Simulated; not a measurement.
# Cs3GaF6, PBEsol: a self-consistent calculation at fixed positions

Program: an electronic-structure code (development build), plane waves with its own PAW datasets. The cell is strained, with displaced atoms. It was generated, and needn't be a real material.

## Input

Lengths are in Å, energies in eV and positions fractional. Keys for the starting density, mixing and convergence are left out.

```yaml
crystal:
  lattice:
    - [-0.002253, 4.757191, 4.789287]
    - [4.763753, 0.000848, 4.786186]
    - [4.802678, 4.793015, -0.038077]
  atoms:
    - { symbol: Cs, position: [0.715439, 0.762795, 0.752001] }
    - { symbol: Cs, position: [0.219475, 0.282414, 0.224288] }
    - { symbol: Cs, position: [0.968733, 0.995002, 0.023362] }
    - { symbol: Ga, position: [0.472868, 0.507698, 0.527459] }
    - { symbol: F, position: [0.281893, 0.685119, 0.728543] }
    - { symbol: F, position: [0.678149, 0.280464, 0.72536] }
    - { symbol: F, position: [0.694306, 0.286678, 0.299239] }
    - { symbol: F, position: [0.262777, 0.707664, 0.325887] }
    - { symbol: F, position: [0.658466, 0.678913, 0.323313] }
    - { symbol: F, position: [0.309777, 0.271626, 0.722473] }
kpoints:
  mp_grid: { grid: [3, 3, 3], shift: [0.5, 0.5, 0.0] }
magnetization:
  spin_polarized: false
scf:
  occupations: { method: fermi_dirac }
  lower_state_search: "off"
hamiltonian:
  pseudopotentials: { kind: paw }
  xc: pbesol
basis:
  ecutwfc: 420
```

## Result

- Free energy: -25313.8217 eV per cell, -2531.3822 eV per atom (its zero depends on the PAW datasets)
- Energy extrapolated to zero smearing: -25313.8217 eV per cell
- Valence electrons: 82
- k-points at the start of the run: 14
- Spin: not polarised

Electrons near each atom are the smooth valence density's integral over a sphere (radii in Å: Cs 1.40, Ga 1.40, F 0.96). The spheres may overlap, only waves up to 11 Å⁻¹ are summed, and the values aren't ionic charges.

| Atom | Electrons |
|---|---|
| Cs 1 | 6.66 |
| Cs 2 | 6.68 |
| Cs 3 | 6.72 |
| Ga 4 | 13.49 |
| F 5 | 6.73 |
| F 6 | 6.69 |
| F 7 | 6.67 |
| F 8 | 6.68 |
| F 9 | 6.77 |
| F 10 | 6.69 |

Long-wave Fourier components of the smooth valence density, as its integral over the cell times exp(-iG·r), in electrons:

| h k l | d, Å | Re | Im |
|---|---|---|---|
| 0 0 1 | 5.573 | -14.8 | 2.56 |
| 1 0 0 | 5.517 | -18.1 | -2.21 |
| 1 1 1 | 5.514 | -18.9 | -0.25 |
| 0 1 0 | 5.513 | -16.6 | -0.32 |
| 1 1 0 | 4.806 | 21.5 | 4.55 |
| 0 1 1 | 4.784 | 19.6 | -3.67 |
| 1 0 1 | 4.774 | 20.6 | -3.81 |
| 1 0 -1 | 3.405 | 12.7 | 5.75 |
| 0 1 -1 | 3.400 | 12.8 | -2.53 |
| 1 1 2 | 3.392 | 12.3 | -0.10 |
| 1 2 1 | 3.376 | 14.1 | -3.26 |
| 2 1 1 | 3.375 | 15.3 | 2.59 |
| 1 -1 0 | 3.367 | 11.3 | 3.11 |
| 1 1 -1 | 2.910 | -2.45 | 0.65 |

This state isn't known to be the ground state.
